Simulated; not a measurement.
# Mo2Cd2F8, a composed functional: a self-consistent calculation at fixed positions

Program: an electronic-structure code (development build), plane waves with its own PAW datasets. The cell is a known structure type with other elements put in, then strained and with its atoms displaced. It was generated, and needn't be a real material.

## Input

Lengths are in Å, energies in eV and positions fractional. Keys for the starting density, mixing and convergence are left out.

```yaml
crystal:
  lattice:
    - [0.071629, 5.548808, 0.022007]
    - [5.369213, 0.071629, 0.048002]
    - [2.668305, 2.786325, -5.88226]
  atoms:
    - { symbol: Mo, position: [0.363943, 0.094453, 0.75467] }
    - { symbol: Mo, position: [0.642396, 0.881362, 0.219066] }
    - { symbol: Cd, position: [0.846276, 0.590043, 0.794837] }
    - { symbol: Cd, position: [0.126233, 0.35558, 0.248761] }
    - { symbol: F, position: [0.078247, 0.283185, 0.94466] }
    - { symbol: F, position: [0.793788, 0.929914, 0.44015] }
    - { symbol: F, position: [0.421286, 0.776131, 0.943082] }
    - { symbol: F, position: [0.333801, 0.642551, 0.425082] }
    - { symbol: F, position: [0.810488, 0.671677, 0.103285] }
    - { symbol: F, position: [0.21288, 0.068849, 0.590841] }
    - { symbol: F, position: [0.509367, 0.158383, 0.127995] }
    - { symbol: F, position: [0.716278, 0.373743, 0.543989] }
kpoints:
  mp_grid: { grid: [4, 4, 3], shift: [0.0, 0.0, 0.0] }
magnetization:
  spin_polarized: false
scf:
  occupations: { method: tetrahedron }
  lower_state_search: "off"
hamiltonian:
  pseudopotentials: { kind: paw }
  xc: { exchange: r2scan, correlation: pbesol }
basis:
  ecutwfc: 500
```

## Result

- Free energy: -32986.9390 eV per cell, -2748.9116 eV per atom (its zero depends on the PAW datasets)
- Valence electrons: 124
- k-points at the start of the run: 26
- Spin: not polarised

Electrons near each atom are the smooth valence density's integral over a sphere (radii in Å: Mo 1.40, Cd 1.40, F 0.96). The spheres may overlap, only waves up to 11 Å⁻¹ are summed, and the values aren't ionic charges.

| Atom | Electrons |
|---|---|
| Mo 1 | 13.46 |
| Mo 2 | 14.45 |
| Cd 3 | 18.58 |
| Cd 4 | 18.51 |
| F 5 | 6.74 |
| F 6 | 6.71 |
| F 7 | 6.82 |
| F 8 | 6.80 |
| F 9 | 6.96 |
| F 10 | 6.90 |
| F 11 | 6.97 |
| F 12 | 6.72 |

Long-wave Fourier components of the smooth valence density, as its integral over the cell times exp(-iG·r), in electrons:

| h k l | d, Å | Re | Im |
|---|---|---|---|
| 0 0 1 | 5.916 | 5.71 | -4.53 |
| 1 0 0 | 5.037 | 2.35 | 3.11 |
| 1 0 1 | 5.008 | -1.59 | 3.93 |
| 0 1 0 | 4.921 | -4.64 | -2.17 |
| 0 1 1 | 4.856 | -8.19 | 2.66 |
| 1 1 1 | 3.909 | -1.70 | -1.28 |
| 1 -1 0 | 3.808 | 1.42 | 1.59 |
| 1 1 0 | 3.289 | -45.2 | -15.8 |
| 1 1 2 | 3.234 | 46.8 | 4.47 |
| 1 0 -1 | 3.226 | 2.49 | 0.83 |
| 1 -1 1 | 3.213 | 39.2 | -3.81 |
| 0 1 -1 | 3.205 | -0.84 | 4.41 |
| 1 0 2 | 3.203 | -3.24 | 8.90 |
| 1 -1 -1 | 3.192 | -44.5 | 3.66 |

This state isn't known to be the ground state.
